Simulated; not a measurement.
# Ge4BrO6Rb, r2SCAN: a self-consistent calculation at fixed positions

Program: an electronic-structure code (development build), plane waves with its own PAW datasets. The cell is a known structure type with other elements put in, then strained and with its atoms displaced. It was generated, and needn't be a real material.

## Input

Lengths are in Å, energies in eV and positions fractional. Keys for the starting density, mixing and convergence are left out.

```yaml
crystal:
  lattice:
    - [2.624523, 4.517887, 0.001398]
    - [-2.569863, 4.486329, -0.006942]
    - [0.014223, -0.005459, 8.881129]
  atoms:
    - { symbol: Ge, position: [0.329746, 0.332666, 0.220846] }
    - { symbol: Ge, position: [0.692651, 0.652208, 0.203567] }
    - { symbol: Ge, position: [0.345637, 0.32304, 0.791252] }
    - { symbol: Ge, position: [0.689755, 0.650424, 0.789805] }
    - { symbol: Br, position: [0.002657, 0.991921, 0.996591] }
    - { symbol: O, position: [0.514782, 0.508188, 0.321269] }
    - { symbol: O, position: [0.507827, 0.993147, 0.326826] }
    - { symbol: O, position: [0.025629, 0.498807, 0.31999] }
    - { symbol: O, position: [0.994958, 0.490852, 0.688866] }
    - { symbol: O, position: [0.497724, 0.007177, 0.69251] }
    - { symbol: O, position: [0.525666, 0.497699, 0.669397] }
    - { symbol: Rb, position: [0.991037, 0.977302, 0.504832] }
kpoints:
  mp_grid: { grid: [4, 4, 2], shift: [0.0, 0.0, 0.0] }
magnetization:
  spin_polarized: false
scf:
  occupations: { method: fermi_dirac }
  lower_state_search: "off"
hamiltonian:
  pseudopotentials: { kind: paw }
  xc: r2scan
basis:
  ecutwfc: 500
```

## Result

- Free energy: -26691.3712 eV per cell, -2224.2809 eV per atom (its zero depends on the PAW datasets)
- Energy extrapolated to zero smearing: -26691.2890 eV per cell
- Valence electrons: 108
- k-points at the start of the run: 20
- Spin: not polarised

Electrons near each atom are the smooth valence density's integral over a sphere (radii in Å: Ge 1.40, Br 1.40, O 0.95, Rb 1.40). The spheres may overlap, only waves up to 11 Å⁻¹ are summed, and the values aren't ionic charges.

| Atom | Electrons |
|---|---|
| Ge 1 | 14.44 |
| Ge 2 | 13.78 |
| Ge 3 | 14.10 |
| Ge 4 | 14.47 |
| Br 5 | 5.98 |
| O 6 | 5.74 |
| O 7 | 5.73 |
| O 8 | 5.90 |
| O 9 | 5.88 |
| O 10 | 5.87 |
| O 11 | 5.72 |
| Rb 12 | 7.47 |

Long-wave Fourier components of the smooth valence density, as its integral over the cell times exp(-iG·r), in electrons:

| h k l | d, Å | Re | Im |
|---|---|---|---|
| 0 0 1 | 8.881 | -3.76 | 0.56 |
| 1 0 0 | 4.523 | -19.9 | 3.00 |
| 1 1 0 | 4.502 | -23.8 | 0.94 |
| 0 1 0 | 4.476 | -23.7 | -0.57 |
| 0 0 2 | 4.441 | -49.0 | 1.48 |
| 1 0 1 | 4.034 | -2.85 | -0.05 |
| 1 0 -1 | 4.027 | 0.38 | 1.28 |
| 1 1 -1 | 4.018 | -4.48 | -1.64 |
| 1 1 1 | 4.013 | -2.15 | -0.84 |
| 0 1 -1 | 4.002 | -3.43 | -1.02 |
| 0 1 1 | 3.991 | -1.28 | 0.98 |
| 1 0 2 | 3.172 | 30.5 | -1.93 |
| 1 0 -2 | 3.165 | 25.5 | 0.44 |
| 1 1 -2 | 3.163 | 35.2 | 1.79 |

This state isn't known to be the ground state.
